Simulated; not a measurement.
# SrCd4P3, PBE with spin-orbit coupling: a self-consistent calculation at fixed positions

Program: an electronic-structure code (development build), plane waves with its own PAW datasets. The cell is a known structure type with other elements put in, then strained and with its atoms displaced. It was generated, and needn't be a real material.

## Input

Lengths are in Å, energies in eV and positions fractional. Keys for the starting density, mixing and convergence are left out.

```yaml
crystal:
  lattice:
    - [4.348961, -0.041248, -0.046276]
    - [-2.210202, 3.709729, 0.033159]
    - [-2.311753, 1.281672, 11.265565]
  atoms:
    - { symbol: Sr, position: [0.540608, 0.450313, 0.49639] }
    - { symbol: Cd, position: [0.92499, 0.824701, 0.278528] }
    - { symbol: Cd, position: [0.88138, 0.099669, 0.725219] }
    - { symbol: Cd, position: [0.324136, 0.696944, 0.901449] }
    - { symbol: Cd, position: [0.640401, 0.252352, 0.095187] }
    - { symbol: P, position: [0.277776, 0.71163, 0.700023] }
    - { symbol: P, position: [0.819379, 0.263603, 0.30011] }
    - { symbol: P, position: [0.927344, 0.994556, 0.004609] }
kpoints:
  mp_grid: { grid: [5, 5, 2], shift: [0.5, 0.0, 0.0] }
magnetization:
  noncollinear: true
  spin_orbit: true
scf:
  occupations: { method: gaussian, width: 0.0523 }
hamiltonian:
  pseudopotentials: { kind: paw_fr }
  xc: pbe
basis:
  ecutwfc: 420
```

## Result

- Free energy: -38838.9914 eV per cell, -4854.8739 eV per atom (its zero depends on the PAW datasets)
- Energy extrapolated to zero smearing: -38838.9896 eV per cell
- Valence electrons: 105
- k-points at the start of the run: 26
- Spin: spinor wavefunctions, with every site's spin moment under 0.01 μB

Electrons near each atom are the smooth valence density's integral over a sphere (radii in Å: Sr 1.40, Cd 1.40, P 1.39). The spheres may overlap, only waves up to 11 Å⁻¹ are summed, and the values aren't ionic charges.

| Atom | Electrons |
|---|---|
| Sr 1 | 8.05 |
| Cd 2 | 19.17 |
| Cd 3 | 19.06 |
| Cd 4 | 18.99 |
| Cd 5 | 18.92 |
| P 6 | 4.99 |
| P 7 | 5.08 |
| P 8 | 4.58 |

Long-wave Fourier components of the smooth valence density, as its integral over the cell times exp(-iG·r), in electrons:

| h k l | d, Å | Re | Im |
|---|---|---|---|
| 0 0 1 | 11.237 | 17.8 | 0.04 |
| 0 0 2 | 5.619 | -15.8 | 1.20 |
| 1 -1 -1 | 3.763 | 13.9 | 12.5 |
| 0 0 3 | 3.746 | 8.31 | -1.40 |
| 1 0 0 | 3.686 | 5.66 | 17.7 |
| 1 -1 0 | 3.669 | -4.60 | 6.92 |
| 0 1 0 | 3.665 | 10.2 | 2.04 |
| 1 0 -1 | 3.640 | -25.6 | -2.16 |
| 0 1 1 | 3.607 | 1.13 | 2.24 |
| 1 -1 -2 | 3.475 | 0.12 | -13.1 |
| 1 0 1 | 3.379 | 4.87 | -6.24 |
| 0 1 -1 | 3.373 | -0.14 | -2.34 |
| 1 0 -2 | 3.276 | -50.9 | -16.9 |
| 1 -1 1 | 3.265 | -53.6 | -5.02 |

This state isn't known to be the ground state.
